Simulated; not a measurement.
# USe2, a composed functional: a self-consistent calculation at fixed positions

Program: an electronic-structure code (development build), plane waves with its own PAW datasets. The cell is a known structure type with other elements put in, at an estimated volume. It was generated, and needn't be a real material.

## Input

Lengths are in Å, energies in eV and positions fractional. Keys for the starting density, mixing and convergence are left out.

```yaml
crystal:
  lattice:
    - [3.692919, 0.0, 0.0]
    - [-1.84646, 3.198165, 0.0]
    - [0.0, 0.0, 6.411858]
  atoms:
    - { symbol: U, position: [0.0, 0.0, 0.0] }
    - { symbol: Se, position: [0.33333, 0.66667, 0.2491] }
    - { symbol: Se, position: [0.66667, 0.33333, 0.7509] }
kpoints:
  mp_grid: { grid: [3, 3, 2], shift: [0, 0, 0] }
magnetization:
  spin_polarized: false
scf:
  occupations: { method: fermi_dirac }
hamiltonian:
  pseudopotentials: { kind: paw }
  xc:
    exchange: pbe
    correlation: pbe
    exx: { coeff: 0.32, omega: 0.146 }
basis:
  ecutwfc: 420
```

## Result

The hybrid ran on the mesh above. Its free energy and density were then corrected to a 6×6×3 mesh, by adding the change that a PBE run showed between the two meshes.

- Free energy: -25034.4746 eV per cell, -8344.8249 eV per atom (its zero depends on the PAW datasets)
- Valence electrons: 46
- Spin: not polarised

Electrons near each atom are the smooth valence density's integral over a sphere (radii in Å: U 1.40, Se 1.40). The spheres may overlap, only waves up to 11 Å⁻¹ are summed, and the values aren't ionic charges.

| Atom | Electrons |
|---|---|
| U 1 | 11.09 |
| Se 2 | 15.41 |
| Se 3 | 15.41 |

Long-wave Fourier components of the smooth valence density, as the integral over the cell of the density times exp(-iG·r), in electrons:

| h k l | d, Å | Re | Im |
|---|---|---|---|
| 0 0 1 | 6.412 | 11.2 | 0.00 |
| 0 0 2 | 3.206 | -16.7 | 0.00 |
| 0 1 0 | 3.198 | -5.41 | 0.00 |
| 1 0 0 | 3.198 | -5.41 | 0.00 |
| 1 -1 0 | 3.198 | -5.41 | 0.00 |
| 0 1 1 | 2.862 | 23.2 | 0.00 |
| 0 1 -1 | 2.862 | -13.5 | 0.00 |
| 1 0 1 | 2.862 | -13.5 | 0.00 |
| 1 0 -1 | 2.862 | 23.2 | 0.00 |
| 1 -1 1 | 2.862 | 23.2 | 0.00 |
| 1 -1 -1 | 2.862 | -13.5 | 0.00 |
| 0 1 2 | 2.264 | 12.1 | 0.00 |
| 0 1 -2 | 2.264 | 11.4 | 0.00 |
| 1 0 2 | 2.264 | 11.4 | 0.00 |

This state isn't known to be the ground state.
